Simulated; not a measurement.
# BaHBGa, PBE: a self-consistent calculation at fixed positions

Program: an electronic-structure code (development build), plane waves with its own PAW datasets. The cell is a known structure type with other elements put in, then strained and with its atoms displaced. It was generated, and needn't be a real material.

## Input

Lengths are in Å, energies in eV and positions fractional. Keys for the starting density, mixing and convergence are left out.

```yaml
crystal:
  lattice:
    - [4.108332, 0.069046, 0.124395]
    - [-1.994371, 3.504052, -0.017832]
    - [0.152412, 0.062766, 5.007217]
  atoms:
    - { symbol: Ba, position: [0.992232, 0.989911, 0.002325] }
    - { symbol: H, position: [0.665716, 0.360156, 0.879974] }
    - { symbol: B, position: [0.352647, 0.658887, 0.450368] }
    - { symbol: Ga, position: [0.651235, 0.335685, 0.545085] }
kpoints:
  mp_grid: { grid: [5, 5, 4], shift: [0.0, 0.0, 0.5] }
magnetization:
  spin_polarized: false
scf:
  occupations: { method: gaussian, width: 0.1498 }
  lower_state_search: "off"
hamiltonian:
  pseudopotentials: { kind: paw }
  xc: pbe
basis:
  ecutwfc: 420
```

## Result

- Free energy: -9903.6229 eV per cell, -2475.9057 eV per atom (its zero depends on the PAW datasets)
- Energy extrapolated to zero smearing: -9903.5943 eV per cell
- Valence electrons: 27
- k-points at the start of the run: 50
- Spin: not polarised

Electrons near each atom are the smooth valence density's integral over a sphere (radii in Å: Ba 1.40, H 0.66, B 1.15, Ga 1.40). The spheres may overlap, only waves up to 11 Å⁻¹ are summed, and the values aren't ionic charges.

| Atom | Electrons |
|---|---|
| Ba 1 | 7.44 |
| H 2 | 0.71 |
| B 3 | 2.35 |
| Ga 4 | 12.12 |

Long-wave Fourier components of the smooth valence density, as its integral over the cell times exp(-iG·r), in electrons:

| h k l | d, Å | Re | Im |
|---|---|---|---|
| 0 0 1 | 4.999 | -5.83 | 2.89 |
| 1 0 0 | 3.599 | -2.68 | 7.59 |
| 0 1 0 | 3.536 | -2.03 | -7.34 |
| 1 -1 0 | 3.499 | -0.36 | -8.19 |
| 1 0 1 | 3.015 | 6.16 | -6.97 |
| 1 -1 1 | 2.921 | 10.1 | 5.10 |
| 0 1 1 | 2.920 | 10.8 | 4.71 |
| 0 1 -1 | 2.856 | 4.89 | 7.49 |
| 1 0 -1 | 2.835 | 11.1 | -3.85 |
| 1 -1 -1 | 2.815 | 3.53 | 7.14 |
| 0 0 2 | 2.500 | 9.83 | -3.23 |
| 1 0 2 | 2.118 | 0.42 | 6.57 |
| 1 1 0 | 2.073 | 9.19 | 0.59 |
| 1 -1 2 | 2.073 | -4.57 | -4.01 |

This state isn't known to be the ground state.
